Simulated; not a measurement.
# Ti2F6Tl2, PBE +U: a self-consistent calculation at fixed positions

Program: an electronic-structure code (development build), plane waves with its own PAW datasets. The cell is a known structure type with other elements put in, at an estimated volume. It was generated, and needn't be a real material.

## Input

Lengths are in Å, energies in eV and positions fractional. Keys for the starting density, mixing and convergence are left out.

```yaml
crystal:
  lattice:
    - [0.0, 4.40723725, 4.40723725]
    - [4.40723725, 0.0, 4.40723725]
    - [4.40723725, 4.40723725, 0.0]
  symmetry: { detect: false, time_reversal: true }
  atoms:
    - { symbol: Ti, position: [0.0, 0.0, 0.0], spin: 2.0 }
    - { symbol: Ti, position: [0.5, 0.5, 0.5], spin: -2.0 }
    - { symbol: F, position: [0.75, 0.25, 0.25] }
    - { symbol: F, position: [0.25, 0.75, 0.75] }
    - { symbol: F, position: [0.25, 0.75, 0.25] }
    - { symbol: F, position: [0.75, 0.25, 0.75] }
    - { symbol: F, position: [0.25, 0.25, 0.75] }
    - { symbol: F, position: [0.75, 0.75, 0.25] }
    - { symbol: Tl, position: [0.25, 0.25, 0.25] }
    - { symbol: Tl, position: [0.75, 0.75, 0.75] }
kpoints:
  mp_grid: { grid: [4, 4, 4], shift: [0.0, 0.0, 0.0] }
magnetization:
  spin_polarized: true
scf:
  occupations: { method: fermi_dirac, width: 0.0119 }
hamiltonian:
  pseudopotentials: { kind: paw }
  xc: pbe
  hubbard:
    projectors: all-electron-ortho-atomic
    sites: [{ species: Ti, l: d, u_eff: 2.54 }]
basis:
  ecutwfc: 420
```

## Result

- Free energy: -32742.9995 eV per cell, -3274.2999 eV per atom (its zero depends on the PAW datasets)
- Energy extrapolated to zero smearing: -32742.9995 eV per cell
- Valence electrons: 92
- k-points at the start of the run: 36
- Spin: collinear
- Total spin moment of the cell: about 0.0 μB

Electrons near each atom are the smooth valence density's integral over a sphere (radii in Å: Ti 1.40, F 0.96, Tl 1.40). The spheres may overlap, only waves up to 11 Å⁻¹ are summed, and the values aren't ionic charges. The spin moments are the program's own, from other spheres that don't overlap.

| Atom | Electrons | Spin moment, μB |
|---|---|---|
| Ti 1 | 10.73 | 1.43 |
| Ti 2 | 10.73 | -1.43 |
| F 3 | 6.69 | 0.00 |
| F 4 | 6.69 | 0.00 |
| F 5 | 6.70 | 0.00 |
| F 6 | 6.70 | 0.00 |
| F 7 | 6.69 | 0.00 |
| F 8 | 6.69 | 0.00 |
| Tl 9 | 11.09 | 0.00 |
| Tl 10 | 11.09 | 0.00 |

Long-wave Fourier components of the smooth valence density, as its integral over the cell times exp(-iG·r), in electrons:

| h k l | d, Å | Re | Im |
|---|---|---|---|
| 0 1 0 | 5.089 | 0.03 | 0.00 |
| 1 0 0 | 5.089 | -0.03 | 0.00 |
| 0 1 1 | 4.407 | 12.3 | 0.00 |
| 1 0 1 | 4.407 | 12.3 | 0.00 |
| 1 1 0 | 4.407 | 12.3 | 0.00 |
| 1 2 1 | 3.116 | 18.2 | 0.00 |
| 2 1 1 | 3.116 | 18.2 | 0.00 |
| 0 1 -1 | 3.116 | 18.2 | 0.00 |
| 1 0 -1 | 3.116 | 18.2 | 0.00 |
| 1 1 2 | 3.116 | 18.1 | 0.00 |
| 1 -1 0 | 3.116 | 18.3 | 0.00 |
| 1 2 0 | 2.658 | 0.14 | 0.00 |
| 1 2 2 | 2.658 | 0.08 | 0.00 |
| 2 1 0 | 2.658 | -0.14 | 0.00 |

This state isn't known to be the ground state.
